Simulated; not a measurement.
# Ta2Te8, PBE: a self-consistent calculation at fixed positions

Program: an electronic-structure code (development build), plane waves with its own PAW datasets. The cell is strained, with displaced atoms. It was generated, and needn't be a real material.

## Input

Lengths are in Å, energies in eV and positions fractional. Keys for the starting density, mixing and convergence are left out.

```yaml
crystal:
  lattice:
    - [6.679818, 0.015526, 0.006262]
    - [0.015526, 6.674731, -0.008285]
    - [0.006546, -0.00866, 6.920785]
  atoms:
    - { symbol: Ta, position: [0.002027, 0.002369, 0.225558] }
    - { symbol: Ta, position: [0.005304, 0.997336, 0.719786] }
    - { symbol: Te, position: [0.149805, 0.333388, 0.98825] }
    - { symbol: Te, position: [0.684839, 0.135639, 0.992596] }
    - { symbol: Te, position: [0.856722, 0.677502, 0.998297] }
    - { symbol: Te, position: [0.334366, 0.854036, 0.993126] }
    - { symbol: Te, position: [0.857641, 0.325389, 0.492563] }
    - { symbol: Te, position: [0.331333, 0.139997, 0.497027] }
    - { symbol: Te, position: [0.145825, 0.679012, 0.498257] }
    - { symbol: Te, position: [0.663474, 0.861552, 0.499018] }
kpoints:
  mp_grid: { grid: [3, 3, 3], shift: [0.0, 0.0, 0.0] }
magnetization:
  spin_polarized: false
scf:
  occupations: { method: fermi_dirac }
  lower_state_search: "off"
hamiltonian:
  pseudopotentials: { kind: paw }
  xc: pbe
basis:
  ecutwfc: 420
```

## Result

- Free energy: -75706.2818 eV per cell, -7570.6282 eV per atom (its zero depends on the PAW datasets)
- Energy extrapolated to zero smearing: -75706.2151 eV per cell
- Valence electrons: 154
- k-points at the start of the run: 14
- Spin: not polarised

Electrons near each atom are the smooth valence density's integral over a sphere (radii in Å: Ta 1.40, Te 1.40). The spheres may overlap, only waves up to 11 Å⁻¹ are summed, and the values aren't ionic charges.

| Atom | Electrons |
|---|---|
| Ta 1 | 11.01 |
| Ta 2 | 11.05 |
| Te 3 | 14.03 |
| Te 4 | 14.07 |
| Te 5 | 14.05 |
| Te 6 | 14.04 |
| Te 7 | 14.05 |
| Te 8 | 14.08 |
| Te 9 | 14.07 |
| Te 10 | 14.06 |

Long-wave Fourier components of the smooth valence density, as its integral over the cell times exp(-iG·r), in electrons:

| h k l | d, Å | Re | Im |
|---|---|---|---|
| 0 0 1 | 6.921 | -0.45 | 1.23 |
| 1 0 0 | 6.680 | 29.7 | -0.52 |
| 0 1 0 | 6.675 | 32.3 | 1.14 |
| 1 0 1 | 4.811 | 1.61 | 0.58 |
| 0 1 -1 | 4.810 | -1.08 | 0.54 |
| 1 0 -1 | 4.802 | -0.35 | 1.05 |
| 0 1 1 | 4.798 | -1.34 | 1.07 |
| 1 1 0 | 4.732 | -9.30 | 0.09 |
| 1 -1 0 | 4.710 | -10.7 | 2.07 |
| 1 1 -1 | 3.907 | -0.47 | 2.02 |
| 1 1 1 | 3.906 | -1.37 | 0.87 |
| 1 -1 1 | 3.900 | 1.23 | 2.03 |
| 1 -1 -1 | 3.889 | 1.96 | 2.24 |
| 0 0 2 | 3.460 | 69.1 | 0.20 |

This state isn't known to be the ground state.
